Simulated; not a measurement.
# Ir4, a composed functional: a self-consistent calculation at fixed positions

Program: an electronic-structure code (development build), plane waves with its own PAW datasets. The cell is a slab in vacuum. It was generated, and needn't be a real material.

## Input

Lengths are in Å, energies in eV and positions fractional. Keys for the starting density, mixing and convergence are left out.

```yaml
crystal:
  lattice:
    - [2.71781, 0.0, 0.0]
    - [1.332413, 2.280101, 0.0]
    - [0.0, 0.0, 17.560304]
  atoms:
    - { symbol: Ir, position: [0.813285, 0.865278, 0.072848] }
    - { symbol: Ir, position: [0.521843, 0.45547, 0.193599] }
    - { symbol: Ir, position: [0.099715, 0.190671, 0.323592] }
    - { symbol: Ir, position: [0.843208, 0.807314, 0.452747] }
kpoints:
  mp_grid: { grid: [8, 8, 1], shift: [0.0, 0.0, 0.0] }
magnetization:
  spin_polarized: false
scf:
  occupations: { method: fermi_dirac }
  lower_state_search: "off"
hamiltonian:
  pseudopotentials: { kind: paw }
  xc: { exchange: { b88: 0.83, rpbe: 0.17 }, correlation: pbesol }
basis:
  ecutwfc: 420
```

## Result

- Free energy: -47940.4083 eV per cell, -11985.1021 eV per atom (its zero depends on the PAW datasets)
- Energy extrapolated to zero smearing: -47940.3214 eV per cell
- Valence electrons: 68
- k-points at the start of the run: 34
- Spin: not polarised

Electrons near each atom are the smooth valence density's integral over a sphere (radii in Å: Ir 1.40). The spheres may overlap, only waves up to 11 Å⁻¹ are summed, and the values aren't ionic charges.

| Atom | Electrons |
|---|---|
| Ir 1 | 16.17 |
| Ir 2 | 16.37 |
| Ir 3 | 16.25 |
| Ir 4 | 16.04 |

Long-wave Fourier components of the smooth valence density, as its integral over the cell times exp(-iG·r), in electrons:

| h k l | d, Å | Re | Im |
|---|---|---|---|
| 0 0 1 | 17.560 | -2.64 | -42.8 |
| 0 0 2 | 8.780 | 1.23 | -1.35 |
| 0 0 3 | 5.853 | -4.71 | -15.8 |
| 0 0 4 | 4.390 | -0.12 | -0.14 |
| 0 0 5 | 3.512 | -5.68 | -9.90 |
| 0 0 6 | 2.927 | 3.06 | 1.05 |
| 0 0 7 | 2.509 | -9.81 | -20.9 |
| 1 0 0 | 2.346 | 5.56 | 9.56 |
| 1 0 1 | 2.326 | -4.55 | 1.52 |
| 1 0 -1 | 2.326 | -8.35 | 3.43 |
| 1 1 0 | 2.323 | -1.99 | 6.38 |
| 1 1 1 | 2.303 | 3.82 | 1.25 |
| 1 1 -1 | 2.303 | 5.15 | 6.09 |
| 0 1 0 | 2.280 | 2.93 | 3.32 |

This state isn't known to be the ground state.
